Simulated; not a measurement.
# Tl2O4IRe, r2SCAN with spin-orbit coupling: a self-consistent calculation at fixed positions

Program: an electronic-structure code (development build), plane waves with its own PAW datasets. The cell is a known structure type with other elements put in, then strained and with its atoms displaced. It was generated, and needn't be a real material.

## Input

Lengths are in Å, energies in eV and positions fractional. Keys for the starting density, mixing and convergence are left out.

```yaml
crystal:
  lattice:
    - [3.828511, -0.07895, 0.050707]
    - [-0.07895, 3.59717, -0.059105]
    - [0.123552, -0.144013, 9.357257]
  atoms:
    - { symbol: Tl, position: [0.505706, 0.509171, 0.719] }
    - { symbol: Tl, position: [0.533052, 0.418785, 0.284712] }
    - { symbol: O, position: [0.412107, 0.004295, 0.868865] }
    - { symbol: O, position: [0.074176, 0.477627, 0.884388] }
    - { symbol: O, position: [0.508229, 0.015121, 0.127818] }
    - { symbol: O, position: [0.961472, 0.549606, 0.135815] }
    - { symbol: I, position: [0.999308, 0.967178, 0.495385] }
    - { symbol: Re, position: [0.97187, 0.988114, 0.009108], spin: 2, spin_axis: [0.30876, 0.28557, 0.90726] }
kpoints:
  mp_grid: { grid: [5, 5, 2], shift: [0.0, 0.5, 0.0] }
magnetization:
  noncollinear: true
  spin_orbit: true
scf:
  occupations: { method: fermi_dirac }
hamiltonian:
  pseudopotentials: { kind: paw_fr }
  xc: r2scan
basis:
  ecutwfc: 500
```

## Result

- Free energy: -43491.1625 eV per cell, -5436.3953 eV per atom (its zero depends on the PAW datasets)
- Energy extrapolated to zero smearing: -43491.1242 eV per cell
- Valence electrons: 82
- k-points at the start of the run: 50
- Spin: spinor wavefunctions
- Total spin moment of the cell: about (0.4, 0.4, 1.2) μB

Electrons near each atom are the smooth valence density's integral over a sphere (radii in Å: Tl 1.40, O 0.95, I 1.40, Re 1.40). The spheres may overlap, only waves up to 11 Å⁻¹ are summed, and the values aren't ionic charges. The spin moments are the program's own, under a smooth weight round each atom that overlaps its neighbours', so an atom can show some of a neighbour's spin and they needn't add up to the total.

| Atom | Electrons | Spin moment (x, y, z), μB |
|---|---|---|
| Tl 1 | 11.29 | -0.01, -0.01, -0.02 |
| Tl 2 | 11.41 | -0.01, -0.01, -0.02 |
| O 3 | 5.62 | 0.01, 0.00, 0.02 |
| O 4 | 5.64 | 0.03, 0.03, 0.10 |
| O 5 | 5.70 | 0.03, 0.02, 0.09 |
| O 6 | 5.70 | 0.04, 0.04, 0.12 |
| I 7 | 15.09 | -0.01, -0.01, -0.03 |
| Re 8 | 13.35 | 0.35, 0.32, 1.02 |

Long-wave Fourier components of the smooth valence density, as its integral over the cell times exp(-iG·r), in electrons:

| h k l | d, Å | Re | Im |
|---|---|---|---|
| 0 0 1 | 9.351 | 9.19 | -1.62 |
| 0 0 2 | 4.676 | 6.10 | -0.09 |
| 1 0 0 | 3.825 | 4.83 | 0.43 |
| 0 1 0 | 3.594 | 5.59 | -0.17 |
| 1 0 1 | 3.572 | 6.95 | -2.57 |
| 1 0 -1 | 3.509 | -4.59 | 0.00 |
| 0 1 -1 | 3.390 | 3.71 | 0.65 |
| 0 1 1 | 3.320 | -1.58 | -2.19 |
| 0 0 3 | 3.117 | -7.17 | -1.64 |
| 1 0 2 | 2.998 | 36.0 | -0.48 |
| 1 0 -2 | 2.924 | 24.7 | -0.08 |
| 0 1 -2 | 2.893 | 25.0 | 5.28 |
| 0 1 2 | 2.808 | 30.3 | 4.32 |
| 1 -1 0 | 2.676 | 12.1 | -7.25 |

This state isn't known to be the ground state.
